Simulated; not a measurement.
# PtH3, PBE: a self-consistent calculation at fixed positions

Program: an electronic-structure code (development build), plane waves with its own PAW datasets. The system is an isolated atom, molecule or cluster in a periodic box.

## Input

Lengths are in Å, energies in eV and positions fractional. Keys for the starting density, mixing and convergence are left out.

```yaml
crystal:
  lattice:
    - [10.728755, 0.0, 0.0]
    - [0.0, 10.728755, 0.0]
    - [0.0, 0.0, 10.728755]
  atoms:
    - { symbol: Pt, position: [0.5, 0.5, 0.5], spin: 1.0 }
    - { symbol: H, position: [0.633578487, 0.5, 0.554876288] }
    - { symbol: H, position: [0.433210757, 0.615682363, 0.554876288] }
    - { symbol: H, position: [0.433210757, 0.384317637, 0.554876288] }
kpoints:
  mp_grid: { grid: [1, 1, 1], shift: [0.0, 0.0, 0.0] }
magnetization:
  spin_polarized: true
scf:
  occupations: { method: gaussian, width: 0.0481 }
hamiltonian:
  pseudopotentials: { kind: paw }
  xc: pbe
basis:
  ecutwfc: 420
```

## Result

- Free energy: -12566.9385 eV per cell, -3141.7346 eV per atom (its zero depends on the PAW datasets)
- Energy extrapolated to zero smearing: -12566.9250 eV per cell
- Valence electrons: 21
- k-points at the start of the run: 1
- Spin: collinear
- Total spin moment of the cell: about 1.0 μB

Electrons near each atom are the smooth valence density's integral over a sphere (radii in Å: Pt 1.40, H 0.66). The spheres may overlap, only waves up to 11 Å⁻¹ are summed, and the values aren't ionic charges. The spin moments are the program's own, from other spheres that don't overlap.

| Atom | Electrons | Spin moment, μB |
|---|---|---|
| Pt 1 | 17.20 | 0.12 |
| H 2 | 0.71 | 0.05 |
| H 3 | 0.71 | 0.05 |
| H 4 | 0.71 | 0.05 |

Long-wave Fourier components of the smooth valence density, as its integral over the cell times exp(-iG·r), in electrons:

| h k l | d, Å | Re | Im |
|---|---|---|---|
| 0 0 1 | 10.729 | -19.9 | 1.07 |
| 0 1 0 | 10.729 | -19.6 | 0.00 |
| 1 0 0 | 10.729 | -19.6 | -0.07 |
| 0 1 1 | 7.586 | 18.6 | -0.87 |
| 0 1 -1 | 7.586 | 18.6 | 0.87 |
| 1 0 1 | 7.586 | 18.7 | -0.81 |
| 1 0 -1 | 7.586 | 18.6 | 0.93 |
| 1 1 0 | 7.586 | 18.3 | -0.12 |
| 1 -1 0 | 7.586 | 18.3 | -0.12 |
| 1 1 1 | 6.194 | -17.4 | 0.81 |
| 1 1 -1 | 6.194 | -17.5 | -0.59 |
| 1 -1 1 | 6.194 | -17.4 | 0.81 |
| 1 -1 -1 | 6.194 | -17.5 | -0.59 |
| 0 0 2 | 5.364 | 17.1 | -1.80 |

This state isn't known to be the ground state.
